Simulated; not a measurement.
# Ag2I2, PBE with spin-orbit coupling: a self-consistent calculation at fixed positions

Program: an electronic-structure code (development build), plane waves with its own PAW datasets. The cell is a known structure type with other elements put in, then strained and with its atoms displaced. It was generated, and needn't be a real material.

## Input

Lengths are in Å, energies in eV and positions fractional. Keys for the starting density, mixing and convergence are left out.

```yaml
crystal:
  lattice:
    - [3.909241, 2.298677, -0.095602]
    - [3.85731, -2.212769, 0.133784]
    - [2.187854, 0.36899, -6.82302]
  atoms:
    - { symbol: Ag, position: [0.536253, 0.971264, 0.997352] }
    - { symbol: Ag, position: [0.939625, 0.548946, 0.511893] }
    - { symbol: I, position: [0.051527, 0.919457, 0.775736] }
    - { symbol: I, position: [0.977889, 0.97862, 0.257537] }
kpoints:
  mp_grid: { grid: [5, 5, 3], shift: [0.5, 0.0, 0.0] }
magnetization:
  noncollinear: true
  spin_orbit: true
scf:
  occupations: { method: methfessel_paxton, width: 0.0736 }
hamiltonian:
  pseudopotentials: { kind: paw_fr }
  xc: pbe
basis:
  ecutwfc: 420
```

## Result

- Free energy: -30216.5794 eV per cell, -7554.1449 eV per atom (its zero depends on the PAW datasets)
- Energy extrapolated to zero smearing: -30216.5794 eV per cell
- Valence electrons: 72
- k-points at the start of the run: 38
- Spin: spinor wavefunctions, with every site's spin moment under 0.01 μB

Electrons near each atom are the smooth valence density's integral over a sphere (radii in Å: Ag 1.40, I 1.40). The spheres may overlap, only waves up to 11 Å⁻¹ are summed, and the values aren't ionic charges.

| Atom | Electrons |
|---|---|
| Ag 1 | 18.26 |
| Ag 2 | 18.10 |
| I 3 | 15.30 |
| I 4 | 15.29 |

Long-wave Fourier components of the smooth valence density, as its integral over the cell times exp(-iG·r), in electrons:

| h k l | d, Å | Re | Im |
|---|---|---|---|
| 0 0 1 | 6.807 | 1.75 | 1.38 |
| 0 1 0 | 3.857 | 23.1 | 14.6 |
| 1 0 0 | 3.826 | 22.8 | 6.54 |
| 1 1 1 | 3.762 | 2.42 | 0.68 |
| 1 0 1 | 3.743 | -21.2 | -2.61 |
| 1 1 0 | 3.704 | -5.52 | 5.06 |
| 0 1 1 | 3.461 | 23.6 | -3.04 |
| 0 0 2 | 3.404 | 5.48 | 3.10 |
| 0 1 -1 | 3.260 | 30.9 | 1.20 |
| 1 0 -1 | 3.037 | -27.4 | -2.49 |
| 1 1 2 | 2.993 | -45.0 | 0.77 |
| 1 0 2 | 2.916 | -17.8 | 10.7 |
| 1 1 -1 | 2.907 | 0.12 | 2.67 |
| 0 1 2 | 2.645 | -16.8 | 5.52 |

This state isn't known to be the ground state.
